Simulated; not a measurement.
# K2MnSe2O6, r2SCAN: a self-consistent calculation at fixed positions

Program: an electronic-structure code (development build), plane waves with its own PAW datasets. The cell is a crystal's, with a point defect. It was generated, and needn't be a real material.

## Input

Lengths are in Å, energies in eV and positions fractional. Keys for the starting density, mixing and convergence are left out.

```yaml
crystal:
  lattice:
    - [2.784661, 4.956846, -0.075774]
    - [-2.849406, 4.994227, 0.040577]
    - [-0.107354, -3.339544, 6.219965]
  atoms:
    - { symbol: K, position: [0.224999, 0.184661, 0.586389] }
    - { symbol: K, position: [0.793257, 0.809042, 0.404517] }
    - { symbol: Mn, position: [0.024077, 0.982135, 0.999095] }
    - { symbol: Se, position: [0.629651, 0.626748, 0.877767] }
    - { symbol: O, position: [0.420647, 0.365551, 0.130039] }
    - { symbol: O, position: [0.754386, 0.266928, 0.737031] }
    - { symbol: O, position: [0.735365, 0.749451, 0.766214] }
    - { symbol: O, position: [0.279997, 0.756934, 0.765879] }
    - { symbol: Se, position: [0.274933, 0.711524, 0.245538] }
    - { symbol: O, position: [0.712711, 0.243462, 0.216129] }
    - { symbol: O, position: [0.221114, 0.264511, 0.224775] }
kpoints:
  mp_grid: { grid: [4, 4, 3], shift: [0.5, 0.0, 0.5] }
magnetization:
  spin_polarized: false
scf:
  occupations: { method: methfessel_paxton, width: 0.0337 }
  lower_state_search: "off"
hamiltonian:
  pseudopotentials: { kind: paw }
  xc: r2scan
total_charge: 2
basis:
  ecutwfc: 500
```

## Result

- Free energy: -21358.6161 eV per cell, -1941.6924 eV per atom (its zero depends on the PAW datasets)
- Energy extrapolated to zero smearing: -21358.6161 eV per cell
- Valence electrons: 99
- k-points at the start of the run: 24
- Spin: not polarised

Electrons near each atom are the smooth valence density's integral over a sphere (radii in Å: K 1.40, Mn 1.40, Se 1.40, O 0.95). The spheres may overlap, only waves up to 11 Å⁻¹ are summed, and the values aren't ionic charges.

| Atom | Electrons |
|---|---|
| K 1 | 7.82 |
| K 2 | 7.84 |
| Mn 3 | 13.93 |
| Se 4 | 16.73 |
| O 5 | 5.78 |
| O 6 | 5.55 |
| O 7 | 5.70 |
| O 8 | 5.73 |
| Se 9 | 15.46 |
| O 10 | 5.64 |
| O 11 | 5.29 |

Long-wave Fourier components of the smooth valence density, as its integral over the cell times exp(-iG·r), in electrons:

| h k l | d, Å | Re | Im |
|---|---|---|---|
| 0 0 1 | 6.204 | 17.6 | -2.76 |
| 1 1 -1 | 4.816 | 1.02 | 2.13 |
| 0 1 0 | 4.803 | 1.25 | 14.8 |
| 1 0 0 | 4.668 | -1.90 | -2.70 |
| 1 0 -1 | 4.388 | 19.5 | 5.34 |
| 1 1 0 | 4.374 | 19.6 | -8.36 |
| 0 1 -1 | 4.298 | 4.36 | 6.16 |
| 0 1 1 | 3.440 | -5.59 | 4.29 |
| 1 1 -2 | 3.411 | -19.1 | 2.37 |
| 1 0 1 | 3.300 | -17.1 | 0.47 |
| 0 0 2 | 3.102 | -17.5 | 4.02 |
| 1 0 -2 | 3.016 | 31.9 | 7.85 |
| 1 1 1 | 2.970 | 34.2 | -12.4 |
| 0 1 -2 | 2.925 | 37.8 | -1.06 |

This state isn't known to be the ground state.
